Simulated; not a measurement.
# Zn2As2Yb, a composed functional: a self-consistent calculation at fixed positions

Program: an electronic-structure code (development build), plane waves with its own PAW datasets. The cell is a known structure type with other elements put in, at an estimated volume. It was generated, and needn't be a real material.

## Input

Lengths are in Å, energies in eV and positions fractional. Keys for the starting density, mixing and convergence are left out.

```yaml
crystal:
  lattice:
    - [2.068367, 3.582514, 0.0]
    - [-2.068367, 3.582514, 0.0]
    - [0.0, 0.0, 6.914036]
  atoms:
    - { symbol: Zn, position: [0.3333, 0.3334, 0.634] }
    - { symbol: Zn, position: [0.6667, 0.6666, 0.366] }
    - { symbol: As, position: [0.3333, 0.3334, 0.2589] }
    - { symbol: As, position: [0.6667, 0.6666, 0.7411] }
    - { symbol: Yb, position: [0.0, 0.0, 0.0] }
kpoints:
  mp_grid: { grid: [3, 3, 2], shift: [0, 0, 0] }
magnetization:
  spin_polarized: false
scf:
  occupations: { method: fermi_dirac }
hamiltonian:
  pseudopotentials: { kind: paw }
  xc: { exchange: pbe, correlation: pbe, exx: { coeff: 0.142 } }
basis:
  ecutwfc: 420
```

## Result

The hybrid ran on the mesh above. Its free energy and density were then corrected to a 5×5×3 mesh, by adding the change that a PBE run showed between the two meshes.

- Free energy: -30148.0296 eV per cell, -6029.6059 eV per atom (its zero depends on the PAW datasets)
- Valence electrons: 78
- k-points at the start of the run: 8
- Spin: not polarised

Electrons near each atom are the smooth valence density's integral over a sphere (radii in Å: Zn 1.40, As 1.40, Yb 1.40). The spheres may overlap, only waves up to 11 Å⁻¹ are summed, and the values aren't ionic charges.

| Atom | Electrons |
|---|---|
| Zn 1 | 11.33 |
| Zn 2 | 11.33 |
| As 3 | 14.35 |
| As 4 | 14.35 |
| Yb 5 | 22.11 |

Long-wave Fourier components of the smooth valence density, as its integral over the cell times exp(-iG·r), in electrons:

| h k l | d, Å | Re | Im |
|---|---|---|---|
| 0 0 1 | 6.914 | 5.71 | 0.00 |
| 0 1 0 | 3.583 | -2.35 | 0.00 |
| 1 0 0 | 3.583 | -2.33 | 0.00 |
| 1 1 0 | 3.583 | -2.33 | 0.00 |
| 0 0 2 | 3.457 | -6.15 | 0.00 |
| 0 1 1 | 3.181 | 16.5 | 0.00 |
| 0 1 -1 | 3.181 | 30.4 | 0.00 |
| 1 0 1 | 3.181 | 16.5 | 0.00 |
| 1 0 -1 | 3.181 | 30.4 | 0.00 |
| 1 1 1 | 3.181 | 30.4 | 0.00 |
| 1 1 -1 | 3.181 | 16.5 | 0.00 |
| 0 1 2 | 2.488 | 12.9 | 0.00 |
| 0 1 -2 | 2.488 | 35.5 | 0.00 |
| 1 0 2 | 2.488 | 12.9 | 0.00 |

This state isn't known to be the ground state.
